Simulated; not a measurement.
# Cr4Sn8, r2SCAN: a self-consistent calculation at fixed positions

Program: an electronic-structure code (development build), plane waves with its own PAW datasets. The cell is strained, with displaced atoms. It was generated, and needn't be a real material.

## Input

Lengths are in Å, energies in eV and positions fractional. Keys for the starting density, mixing and convergence are left out.

```yaml
crystal:
  lattice:
    - [0.082777, 5.462255, -0.018793]
    - [-0.002837, -2.763038, 9.235452]
    - [4.865314, 2.803253, 0.010386]
  atoms:
    - { symbol: Cr, position: [0.859296, 0.751944, 0.001097] }
    - { symbol: Cr, position: [0.157298, 0.266823, 0.963473] }
    - { symbol: Cr, position: [0.377377, 0.754486, 0.511324] }
    - { symbol: Cr, position: [0.234143, 0.251149, 0.411753] }
    - { symbol: Sn, position: [0.553369, 0.155484, 0.046063] }
    - { symbol: Sn, position: [0.428602, 0.816288, 0.955252] }
    - { symbol: Sn, position: [0.571745, 0.3354, 0.565533] }
    - { symbol: Sn, position: [0.82456, 0.6768, 0.48568] }
    - { symbol: Sn, position: [0.837848, 0.999714, 0.323048] }
    - { symbol: Sn, position: [0.161028, 0.968386, 0.638793] }
    - { symbol: Sn, position: [0.431308, 0.514343, 0.22247] }
    - { symbol: Sn, position: [0.080617, 0.504759, 0.778017] }
kpoints:
  mp_grid: { grid: [4, 2, 4], shift: [0.0, 0.0, 0.0] }
magnetization:
  spin_polarized: false
scf:
  occupations: { method: fermi_dirac }
  lower_state_search: "off"
hamiltonian:
  pseudopotentials: { kind: paw }
  xc: r2scan
basis:
  ecutwfc: 500
```

## Result

- Free energy: -61830.7470 eV per cell, -5152.5623 eV per atom (its zero depends on the PAW datasets)
- Energy extrapolated to zero smearing: -61830.5807 eV per cell
- Valence electrons: 168
- k-points at the start of the run: 20
- Spin: not polarised

Electrons near each atom are the smooth valence density's integral over a sphere (radii in Å: Cr 1.40, Sn 1.40). The spheres may overlap, only waves up to 11 Å⁻¹ are summed, and the values aren't ionic charges.

| Atom | Electrons |
|---|---|
| Cr 1 | 13.48 |
| Cr 2 | 13.42 |
| Cr 3 | 13.67 |
| Cr 4 | 13.84 |
| Sn 5 | 12.49 |
| Sn 6 | 12.34 |
| Sn 7 | 12.64 |
| Sn 8 | 12.34 |
| Sn 9 | 12.26 |
| Sn 10 | 12.35 |
| Sn 11 | 12.46 |
| Sn 12 | 12.36 |

Long-wave Fourier components of the smooth valence density, as its integral over the cell times exp(-iG·r), in electrons:

| h k l | d, Å | Re | Im |
|---|---|---|---|
| 0 1 0 | 9.226 | -1.05 | 5.79 |
| 0 0 1 | 4.822 | -6.56 | -0.90 |
| 1 -1 1 | 4.661 | 2.30 | -11.6 |
| 1 0 1 | 4.656 | 13.8 | 17.1 |
| 0 2 0 | 4.613 | -27.2 | 4.13 |
| 1 -1 0 | 4.558 | 21.1 | 0.00 |
| 1 0 0 | 4.536 | -7.22 | -16.9 |
| 0 1 1 | 4.288 | -2.71 | -6.57 |
| 0 1 -1 | 4.259 | 8.86 | 1.31 |
| 1 -2 1 | 3.795 | -9.26 | -4.08 |
| 1 1 1 | 3.787 | -6.38 | 0.27 |
| 1 -2 0 | 3.749 | 0.92 | 10.2 |
| 1 1 0 | 3.712 | -12.4 | 7.59 |
| 0 2 1 | 3.347 | -18.9 | -3.72 |

This state isn't known to be the ground state.
